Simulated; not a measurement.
# Cl8Pd2Ag4, r2SCAN: a self-consistent calculation at fixed positions

Program: an electronic-structure code (development build), plane waves with its own PAW datasets. The cell is strained, with displaced atoms. It was generated, and needn't be a real material.

## Input

Lengths are in Å, energies in eV and positions fractional. Keys for the starting density, mixing and convergence are left out.

```yaml
crystal:
  lattice:
    - [5.227227, 3.982507, -0.04135]
    - [5.327452, -4.108091, 0.143197]
    - [-0.081554, 0.185165, -8.373868]
  atoms:
    - { symbol: Cl, position: [0.770676, 0.779697, 0.990456] }
    - { symbol: Cl, position: [0.756021, 0.691291, 0.48175] }
    - { symbol: Cl, position: [0.219813, 0.234551, 0.996328] }
    - { symbol: Cl, position: [0.298333, 0.276043, 0.493566] }
    - { symbol: Pd, position: [0.976352, 0.019197, 0.013916] }
    - { symbol: Pd, position: [0.488234, 0.511949, 0.492222] }
    - { symbol: Ag, position: [0.986563, 0.514864, 0.736542] }
    - { symbol: Ag, position: [0.493233, 0.973075, 0.249991] }
    - { symbol: Ag, position: [0.006444, 0.471105, 0.235422] }
    - { symbol: Ag, position: [0.467493, 0.00395, 0.730687] }
    - { symbol: Cl, position: [0.838499, 0.208198, 0.797529] }
    - { symbol: Cl, position: [0.685766, 0.320998, 0.282071] }
    - { symbol: Cl, position: [0.196875, 0.803231, 0.200561] }
    - { symbol: Cl, position: [0.306143, 0.671794, 0.678765] }
kpoints:
  mp_grid: { grid: [3, 3, 2], shift: [0.5, 0.0, 0.5] }
magnetization:
  spin_polarized: false
scf:
  occupations: { method: fermi_dirac }
  lower_state_search: "off"
hamiltonian:
  pseudopotentials: { kind: paw }
  xc: r2scan
basis:
  ecutwfc: 500
```

## Result

- Free energy: -53063.1188 eV per cell, -3790.2228 eV per atom (its zero depends on the PAW datasets)
- Energy extrapolated to zero smearing: -53063.1169 eV per cell
- Valence electrons: 168
- k-points at the start of the run: 9
- Spin: not polarised

Electrons near each atom are the smooth valence density's integral over a sphere (radii in Å: Cl 1.28, Pd 1.40, Ag 1.40). The spheres may overlap, only waves up to 11 Å⁻¹ are summed, and the values aren't ionic charges.

| Atom | Electrons |
|---|---|
| Cl 1 | 6.20 |
| Cl 2 | 6.22 |
| Cl 3 | 6.19 |
| Cl 4 | 6.26 |
| Pd 5 | 17.21 |
| Pd 6 | 17.69 |
| Ag 7 | 17.86 |
| Ag 8 | 17.82 |
| Ag 9 | 17.85 |
| Ag 10 | 17.75 |
| Cl 11 | 6.23 |
| Cl 12 | 6.26 |
| Cl 13 | 6.21 |
| Cl 14 | 6.48 |

Long-wave Fourier components of the smooth valence density, as its integral over the cell times exp(-iG·r), in electrons:

| h k l | d, Å | Re | Im |
|---|---|---|---|
| 0 0 1 | 8.366 | -2.22 | -3.38 |
| 0 1 0 | 6.491 | -3.35 | -0.44 |
| 1 0 0 | 6.344 | 1.24 | -2.57 |
| 1 1 0 | 5.276 | -32.7 | -8.34 |
| 0 1 -1 | 5.250 | 35.8 | -3.46 |
| 1 0 1 | 5.114 | 39.0 | 5.83 |
| 0 1 1 | 5.015 | 34.4 | -4.82 |
| 1 0 -1 | 4.998 | 36.5 | 2.93 |
| 1 1 -1 | 4.500 | 3.50 | 1.75 |
| 1 1 1 | 4.426 | -1.30 | -3.08 |
| 0 0 2 | 4.183 | -28.0 | -9.71 |
| 1 -1 0 | 4.041 | -26.3 | 3.54 |
| 1 -1 1 | 3.704 | 0.41 | 3.67 |
| 0 1 -2 | 3.594 | -8.03 | 1.20 |

This state isn't known to be the ground state.
